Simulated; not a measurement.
# CuLaO2Rh3Lu3, r2SCAN: a self-consistent calculation at fixed positions

Program: an electronic-structure code (development build), plane waves with its own PAW datasets. The cell is a stack of two films. It was generated, and needn't be a real material.

## Input

Lengths are in Å, energies in eV and positions fractional. Keys for the starting density, mixing and convergence are left out.

```yaml
crystal:
  lattice:
    - [3.628134, 0.006736, 0.000897]
    - [-0.010182, -5.478545, 0.004066]
    - [0.002611, -0.007831, 10.536079]
  atoms:
    - { symbol: Cu, position: [0.692699, 0.026817, 0.182546], spin: 1.0 }
    - { symbol: La, position: [0.194334, 0.530313, 0.172882] }
    - { symbol: O, position: [0.692685, 0.303486, 0.253064] }
    - { symbol: O, position: [0.696829, 0.745062, 0.106337] }
    - { symbol: Rh, position: [0.174535, 0.956953, 0.503975], spin: 1.0 }
    - { symbol: Rh, position: [0.200374, 0.453588, 0.686785], spin: 1.0 }
    - { symbol: Rh, position: [0.180704, 0.945399, 0.872513], spin: 1.0 }
    - { symbol: Lu, position: [0.685287, 0.440818, 0.50102] }
    - { symbol: Lu, position: [0.707476, 0.952728, 0.684363] }
    - { symbol: Lu, position: [0.704641, 0.441608, 0.869347] }
kpoints:
  mp_grid: { grid: [5, 4, 2], shift: [0.5, 0.0, 0.5] }
magnetization:
  spin_polarized: true
scf:
  occupations: { method: fermi_dirac }
hamiltonian:
  pseudopotentials: { kind: paw }
  xc: r2scan
basis:
  ecutwfc: 500
```

## Result

- Free energy: -77514.4898 eV per cell, -7751.4490 eV per atom (its zero depends on the PAW datasets)
- Energy extrapolated to zero smearing: -77514.4093 eV per cell
- Valence electrons: 168
- k-points at the start of the run: 20
- Spin: collinear, with every site's spin moment under 0.01 μB

Electrons near each atom are the smooth valence density's integral over a sphere (radii in Å: Cu 1.40, La 1.40, O 0.95, Rh 1.40, Lu 1.40). The spheres may overlap, only waves up to 11 Å⁻¹ are summed, and the values aren't ionic charges.

| Atom | Electrons |
|---|---|
| Cu 1 | 19.69 |
| La 2 | 8.39 |
| O 3 | 5.81 |
| O 4 | 5.79 |
| Rh 5 | 16.16 |
| Rh 6 | 16.38 |
| Rh 7 | 16.10 |
| Lu 8 | 22.85 |
| Lu 9 | 23.13 |
| Lu 10 | 22.89 |

Long-wave Fourier components of the smooth valence density, as its integral over the cell times exp(-iG·r), in electrons:

| h k l | d, Å | Re | Im |
|---|---|---|---|
| 0 0 1 | 10.536 | -11.8 | 31.8 |
| 0 1 0 | 5.479 | 1.83 | -5.78 |
| 0 0 2 | 5.268 | -10.8 | -15.6 |
| 0 1 1 | 4.864 | -0.52 | -0.73 |
| 0 1 -1 | 4.858 | 5.51 | 10.7 |
| 0 1 2 | 3.800 | -6.16 | -15.8 |
| 0 1 -2 | 3.795 | -22.8 | 21.0 |
| 1 0 0 | 3.628 | -10.2 | 38.8 |
| 0 0 3 | 3.512 | -47.1 | 16.2 |
| 1 0 1 | 3.431 | 5.28 | 7.71 |
| 1 0 -1 | 3.430 | -5.91 | -2.27 |
| 1 -1 0 | 3.030 | -5.91 | -13.1 |
| 1 1 0 | 3.020 | 18.9 | -1.24 |
| 1 0 2 | 2.989 | 12.0 | -4.25 |

This state isn't known to be the ground state.
